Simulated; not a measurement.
# Co4Ca2As6, r2SCAN: a self-consistent calculation at fixed positions

Program: an electronic-structure code (development build), plane waves with its own PAW datasets. The cell is a known structure type with other elements put in, at an estimated volume. It was generated, and needn't be a real material.

## Input

Lengths are in Å, energies in eV and positions fractional. Keys for the starting density, mixing and convergence are left out.

```yaml
crystal:
  lattice:
    - [5.159948, 3.919135, 0.0]
    - [5.159948, -3.919135, 0.0]
    - [0.0, 0.0, -5.290399]
  atoms:
    - { symbol: Co, position: [0.209, 0.209, 0.0] }
    - { symbol: Co, position: [0.791, 0.791, 0.5] }
    - { symbol: Co, position: [0.791, 0.791, 0.0] }
    - { symbol: Co, position: [0.209, 0.209, 0.5] }
    - { symbol: Ca, position: [0.337, 0.663, 0.75] }
    - { symbol: Ca, position: [0.663, 0.337, 0.25] }
    - { symbol: As, position: [0.551, 0.079, 0.75] }
    - { symbol: As, position: [0.449, 0.921, 0.25] }
    - { symbol: As, position: [0.079, 0.551, 0.25] }
    - { symbol: As, position: [0.921, 0.449, 0.75] }
    - { symbol: As, position: [0.935, 0.065, 0.75] }
    - { symbol: As, position: [0.065, 0.935, 0.25] }
kpoints:
  mp_grid: { grid: [3, 3, 4], shift: [0.0, 0.0, 0.0] }
magnetization:
  spin_polarized: false
scf:
  occupations: { method: cold, width: 0.1919 }
  lower_state_search: "off"
hamiltonian:
  pseudopotentials: { kind: paw }
  xc: r2scan
basis:
  ecutwfc: 500
```

## Result

- Free energy: -53357.5885 eV per cell, -4446.4657 eV per atom (its zero depends on the PAW datasets)
- Energy extrapolated to zero smearing: -53357.5831 eV per cell
- Valence electrons: 178
- k-points at the start of the run: 12
- Spin: not polarised

Electrons near each atom are the smooth valence density's integral over a sphere (radii in Å: Co 1.39, Ca 1.40, As 1.40). The spheres may overlap, only waves up to 11 Å⁻¹ are summed, and the values aren't ionic charges.

| Atom | Electrons |
|---|---|
| Co 1 | 16.84 |
| Co 2 | 16.84 |
| Co 3 | 16.84 |
| Co 4 | 16.84 |
| Ca 5 | 8.34 |
| Ca 6 | 8.34 |
| As 7 | 14.27 |
| As 8 | 14.27 |
| As 9 | 14.27 |
| As 10 | 14.27 |
| As 11 | 14.31 |
| As 12 | 14.31 |

Long-wave Fourier components of the smooth valence density, as its integral over the cell times exp(-iG·r), in electrons:

| h k l | d, Å | Re | Im |
|---|---|---|---|
| 0 1 0 | 6.242 | 30.2 | 0.00 |
| 1 0 0 | 6.242 | 30.2 | 0.00 |
| 1 1 0 | 5.160 | -47.1 | 0.00 |
| 0 1 1 | 4.036 | 16.3 | 0.00 |
| 0 1 -1 | 4.036 | -16.3 | 0.00 |
| 1 0 1 | 4.036 | -16.3 | 0.00 |
| 1 0 -1 | 4.036 | 16.3 | 0.00 |
| 1 -1 0 | 3.919 | 20.4 | 0.00 |
| 1 2 0 | 3.150 | -19.5 | 0.00 |
| 2 1 0 | 3.150 | -19.5 | 0.00 |
| 1 -1 1 | 3.149 | -18.0 | 0.00 |
| 1 -1 -1 | 3.149 | 18.0 | 0.00 |
| 0 2 0 | 3.121 | -8.47 | 0.00 |
| 2 0 0 | 3.121 | -8.47 | 0.00 |

This state isn't known to be the ground state.
